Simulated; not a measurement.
# Tl2Au6Rb4, r2SCAN: a self-consistent calculation at fixed positions

Program: an electronic-structure code (development build), plane waves with its own PAW datasets. The cell is a slab in vacuum. It was generated, and needn't be a real material.

## Input

Lengths are in Å, energies in eV and positions fractional. Keys for the starting density, mixing and convergence are left out.

```yaml
crystal:
  lattice:
    - [6.642636, 0.0, 0.0]
    - [0.20003, -5.840266, 0.0]
    - [0.0, 0.0, 19.71711]
  atoms:
    - { symbol: Tl, position: [0.493423, 0.234333, 0.136098] }
    - { symbol: Tl, position: [0.495703, 0.747529, 0.063333] }
    - { symbol: Au, position: [0.187981, 0.229468, 0.23717] }
    - { symbol: Au, position: [0.780509, 0.232148, 0.231866] }
    - { symbol: Au, position: [0.760989, 0.723814, 0.443562] }
    - { symbol: Au, position: [0.184535, 0.716596, 0.439287] }
    - { symbol: Au, position: [0.986294, 0.968083, 0.337445] }
    - { symbol: Au, position: [0.97208, 0.467804, 0.334388] }
    - { symbol: Rb, position: [0.987803, 0.246039, 0.038493] }
    - { symbol: Rb, position: [0.990586, 0.735471, 0.158608] }
    - { symbol: Rb, position: [0.475151, 0.220288, 0.404366] }
    - { symbol: Rb, position: [0.472661, 0.737356, 0.269963] }
kpoints:
  mp_grid: { grid: [3, 3, 1], shift: [0.0, 0.0, 0.0] }
magnetization:
  spin_polarized: false
scf:
  occupations: { method: fermi_dirac }
  lower_state_search: "off"
hamiltonian:
  pseudopotentials: { kind: paw }
  xc: r2scan
basis:
  ecutwfc: 500
```

## Result

- Free energy: -115010.1469 eV per cell, -9584.1789 eV per atom (its zero depends on the PAW datasets)
- Energy extrapolated to zero smearing: -115010.0400 eV per cell
- Valence electrons: 176
- k-points at the start of the run: 5
- Spin: not polarised

Electrons near each atom are the smooth valence density's integral over a sphere (radii in Å: Tl 1.40, Au 1.40, Rb 1.40). The spheres may overlap, only waves up to 11 Å⁻¹ are summed, and the values aren't ionic charges.

| Atom | Electrons |
|---|---|
| Tl 1 | 11.34 |
| Tl 2 | 11.22 |
| Au 3 | 17.87 |
| Au 4 | 17.88 |
| Au 5 | 17.71 |
| Au 6 | 17.73 |
| Au 7 | 17.76 |
| Au 8 | 17.78 |
| Rb 9 | 7.44 |
| Rb 10 | 7.47 |
| Rb 11 | 7.45 |
| Rb 12 | 7.46 |

Long-wave Fourier components of the smooth valence density, as its integral over the cell times exp(-iG·r), in electrons:

| h k l | d, Å | Re | Im |
|---|---|---|---|
| 0 0 1 | 19.717 | -25.7 | -121 |
| 0 0 2 | 9.859 | -20.1 | 26.8 |
| 1 0 0 | 6.639 | 29.1 | 4.65 |
| 0 0 3 | 6.572 | 6.13 | -22.4 |
| 1 0 1 | 6.292 | -20.8 | -27.1 |
| 1 0 -1 | 6.292 | -26.7 | 23.5 |
| 0 1 0 | 5.840 | -1.02 | -0.19 |
| 0 1 1 | 5.600 | -12.7 | -30.9 |
| 0 1 -1 | 5.600 | 23.1 | -26.9 |
| 1 0 2 | 5.507 | -19.2 | 32.6 |
| 1 0 -2 | 5.507 | -16.1 | -33.1 |
| 0 1 2 | 5.025 | -29.4 | 42.0 |
| 0 1 -2 | 5.025 | 16.3 | 49.7 |
| 0 0 4 | 4.929 | 5.11 | 10.5 |

This state isn't known to be the ground state.
